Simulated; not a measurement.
# O2NdRb, B3LYP5: a self-consistent calculation at fixed positions

Program: an electronic-structure code (development build), plane waves with its own PAW datasets. The cell is a known structure type with other elements put in, at an estimated volume. It was generated, and needn't be a real material.

## Input

Lengths are in Å, energies in eV and positions fractional. Keys for the starting density, mixing and convergence are left out.

```yaml
crystal:
  lattice:
    - [3.46799, 0.0, 0.0]
    - [-1.733995, 3.00337, 0.0]
    - [-1.733995, 1.001123, 6.500391]
  atoms:
    - { symbol: O, position: [0.223, 0.777, 0.669] }
    - { symbol: O, position: [0.777, 0.223, 0.331] }
    - { symbol: Nd, position: [0.5, 0.5, 0.5], spin: 3.0 }
    - { symbol: Rb, position: [0.0, 0.0, 0.0] }
kpoints:
  mp_grid: { grid: [4, 4, 2], shift: [0, 0, 0] }
magnetization:
  spin_polarized: true
scf:
  occupations: { method: fermi_dirac, width: 0.0341 }
hamiltonian:
  pseudopotentials: { kind: paw }
  xc: b3lyp5
basis:
  ecutwfc: 420
```

## Result

The hybrid ran on the mesh above. Its free energy and density were then corrected to a 6×6×3 mesh, by adding the change that a BLYP run showed between the two meshes.

- Free energy: -11756.4545 eV per cell, -2939.1136 eV per atom (its zero depends on the PAW datasets)
- Valence electrons: 35
- Spin: collinear
- Total spin moment of the cell: about 3.0 μB

Electrons near each atom are the smooth valence density's integral over a sphere (radii in Å: O 0.95, Nd 1.40, Rb 1.40). The spheres may overlap, only waves up to 11 Å⁻¹ are summed, and the values aren't ionic charges. The spin moments are the program's own, from other spheres that don't overlap.

| Atom | Electrons | Spin moment, μB |
|---|---|---|
| O 1 | 5.77 | -0.02 |
| O 2 | 5.77 | -0.02 |
| Nd 3 | 11.81 | 2.87 |
| Rb 4 | 7.52 | 0.00 |

Long-wave Fourier components of the smooth valence density, as its integral over the cell times exp(-iG·r), in electrons:

| h k l | d, Å | Re | Im |
|---|---|---|---|
| 0 0 1 | 6.500 | -9.92 | 0.00 |
| 0 0 2 | 3.250 | 6.64 | 0.00 |
| 1 0 0 | 2.968 | -0.82 | 0.00 |
| 1 -1 -1 | 2.968 | -0.82 | 0.00 |
| 0 1 0 | 2.968 | -0.82 | 0.00 |
| 1 0 -1 | 2.870 | 1.68 | 0.00 |
| 0 1 1 | 2.870 | 1.68 | 0.00 |
| 1 -1 0 | 2.870 | 1.68 | 0.00 |
| 1 0 1 | 2.557 | 15.0 | 0.00 |
| 1 -1 -2 | 2.557 | 15.0 | 0.00 |
| 0 1 -1 | 2.557 | 15.0 | 0.00 |
| 1 0 -2 | 2.380 | 3.85 | 0.00 |
| 1 -1 1 | 2.380 | 3.85 | 0.00 |
| 0 1 2 | 2.380 | 3.85 | 0.00 |

This state isn't known to be the ground state. A hybrid can settle in a wrong state on a partly filled d or f shell, so these values are doubtful.
